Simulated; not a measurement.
# Br6Y2, LDA: a self-consistent calculation at fixed positions

Program: an electronic-structure code (development build), plane waves with its own PAW datasets. The cell is a known structure type with other elements put in, at an estimated volume. It was generated, and needn't be a real material.

## Input

Lengths are in Å, energies in eV and positions fractional. Keys for the starting density, mixing and convergence are left out.

```yaml
crystal:
  lattice:
    - [3.631766, 6.26637, 0.0]
    - [3.631766, -6.26637, 0.0]
    - [2.422461, 0.0, -6.310728]
  atoms:
    - { symbol: Br, position: [0.211, 0.211, 0.753] }
    - { symbol: Br, position: [0.789, 0.789, 0.247] }
    - { symbol: "Y", position: [0.166, 0.834, 0.0] }
    - { symbol: "Y", position: [0.834, 0.166, 0.0] }
    - { symbol: Br, position: [0.408, 0.05, 0.24] }
    - { symbol: Br, position: [0.95, 0.592, 0.76] }
    - { symbol: Br, position: [0.592, 0.95, 0.76] }
    - { symbol: Br, position: [0.05, 0.408, 0.24] }
kpoints:
  mp_grid: { grid: [3, 3, 3], shift: [0.5, 0.5, 0.0] }
magnetization:
  spin_polarized: false
scf:
  occupations: { method: fermi_dirac }
  lower_state_search: "off"
hamiltonian:
  pseudopotentials: { kind: paw }
  xc: lda
basis:
  ecutwfc: 420
```

## Result

- Free energy: -23668.9898 eV per cell, -2958.6237 eV per atom (its zero depends on the PAW datasets)
- Energy extrapolated to zero smearing: -23668.9898 eV per cell
- Valence electrons: 64
- k-points at the start of the run: 10
- Spin: not polarised

Electrons near each atom are the smooth valence density's integral over a sphere (radii in Å: Br 1.40, Y 1.40). The spheres may overlap, only waves up to 11 Å⁻¹ are summed, and the values aren't ionic charges.

| Atom | Electrons |
|---|---|
| Br 1 | 6.11 |
| Br 2 | 6.11 |
| Y 3 | 8.85 |
| Y 4 | 8.85 |
| Br 5 | 6.11 |
| Br 6 | 6.11 |
| Br 7 | 6.11 |
| Br 8 | 6.11 |

Long-wave Fourier components of the smooth valence density, as the integral over the cell of the density times exp(-iG·r), in electrons:

| h k l | d, Å | Re | Im |
|---|---|---|---|
| 0 0 1 | 6.311 | 19.3 | 0.00 |
| 1 -1 0 | 6.266 | -11.5 | 0.00 |
| 0 1 0 | 5.964 | 12.6 | 0.00 |
| 1 0 0 | 5.964 | 12.6 | 0.00 |
| 0 1 1 | 5.236 | 9.42 | 0.00 |
| 1 0 1 | 5.236 | 9.42 | 0.00 |
| 1 -1 1 | 4.447 | -7.74 | 0.00 |
| 1 -1 -1 | 4.447 | -7.74 | 0.00 |
| 0 1 -1 | 3.780 | 5.73 | 0.00 |
| 1 0 -1 | 3.780 | 5.73 | 0.00 |
| 1 1 1 | 3.567 | 10.8 | 0.00 |
| 1 -2 0 | 3.557 | -12.3 | 0.00 |
| 2 -1 0 | 3.557 | -12.3 | 0.00 |
| 1 1 0 | 3.390 | -7.83 | 0.00 |

This state isn't known to be the ground state.
